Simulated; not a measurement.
# Ga2Ge2Li2, r2SCAN: a self-consistent calculation at fixed positions

Program: an electronic-structure code (development build), plane waves with its own PAW datasets. The cell is strained, with displaced atoms. It was generated, and needn't be a real material.

## Input

Lengths are in Å, energies in eV and positions fractional. Keys for the starting density, mixing and convergence are left out.

```yaml
crystal:
  lattice:
    - [4.119381, 0.043932, 0.03248]
    - [-2.021644, 3.552009, -0.100532]
    - [0.052769, -0.158133, 6.858933]
  atoms:
    - { symbol: Ga, position: [0.30725, 0.648769, 0.067642] }
    - { symbol: Ga, position: [0.680402, 0.33733, 0.565749] }
    - { symbol: Ge, position: [0.309139, 0.656394, 0.471915] }
    - { symbol: Ge, position: [0.685407, 0.32669, 0.948218] }
    - { symbol: Li, position: [0.025595, 0.010023, 0.260657] }
    - { symbol: Li, position: [0.030687, 0.029424, 0.770785] }
kpoints:
  mp_grid: { grid: [5, 5, 3], shift: [0.0, 0.5, 0.0] }
magnetization:
  spin_polarized: false
scf:
  occupations: { method: fermi_dirac, width: 0.018 }
  lower_state_search: "off"
hamiltonian:
  pseudopotentials: { kind: paw }
  xc: r2scan
basis:
  ecutwfc: 500
```

## Result

- Free energy: -16598.1937 eV per cell, -2766.3656 eV per atom (its zero depends on the PAW datasets)
- Energy extrapolated to zero smearing: -16598.1932 eV per cell
- Valence electrons: 60
- k-points at the start of the run: 38
- Spin: not polarised

Electrons near each atom are the smooth valence density's integral over a sphere (radii in Å: Ga 1.40, Ge 1.40, Li 1.40). The spheres may overlap, only waves up to 11 Å⁻¹ are summed, and the values aren't ionic charges.

| Atom | Electrons |
|---|---|
| Ga 1 | 12.16 |
| Ga 2 | 12.25 |
| Ge 3 | 13.12 |
| Ge 4 | 13.16 |
| Li 5 | 2.72 |
| Li 6 | 2.75 |

Long-wave Fourier components of the smooth valence density, as the integral over the cell of the density times exp(-iG·r), in electrons:

| h k l | d, Å | Re | Im |
|---|---|---|---|
| 0 0 1 | 6.853 | -0.35 | 1.71 |
| 1 0 0 | 3.602 | -11.9 | -1.17 |
| 0 1 0 | 3.570 | -18.0 | -1.58 |
| 1 -1 0 | 3.534 | -19.6 | 0.30 |
| 0 0 2 | 3.426 | 27.3 | -3.76 |
| 0 1 -1 | 3.229 | -10.4 | -2.32 |
| 1 0 -1 | 3.200 | 12.2 | 3.06 |
| 1 -1 1 | 3.190 | 10.1 | -2.11 |
| 1 0 1 | 3.176 | -11.0 | 1.27 |
| 0 1 1 | 3.107 | 11.4 | -2.64 |
| 1 -1 -1 | 3.095 | -10.1 | -0.12 |
| 0 1 -2 | 2.532 | -19.2 | -2.67 |
| 1 -1 2 | 2.507 | -16.4 | 3.67 |
| 1 0 -2 | 2.494 | -10.8 | -2.87 |

This state isn't known to be the ground state.
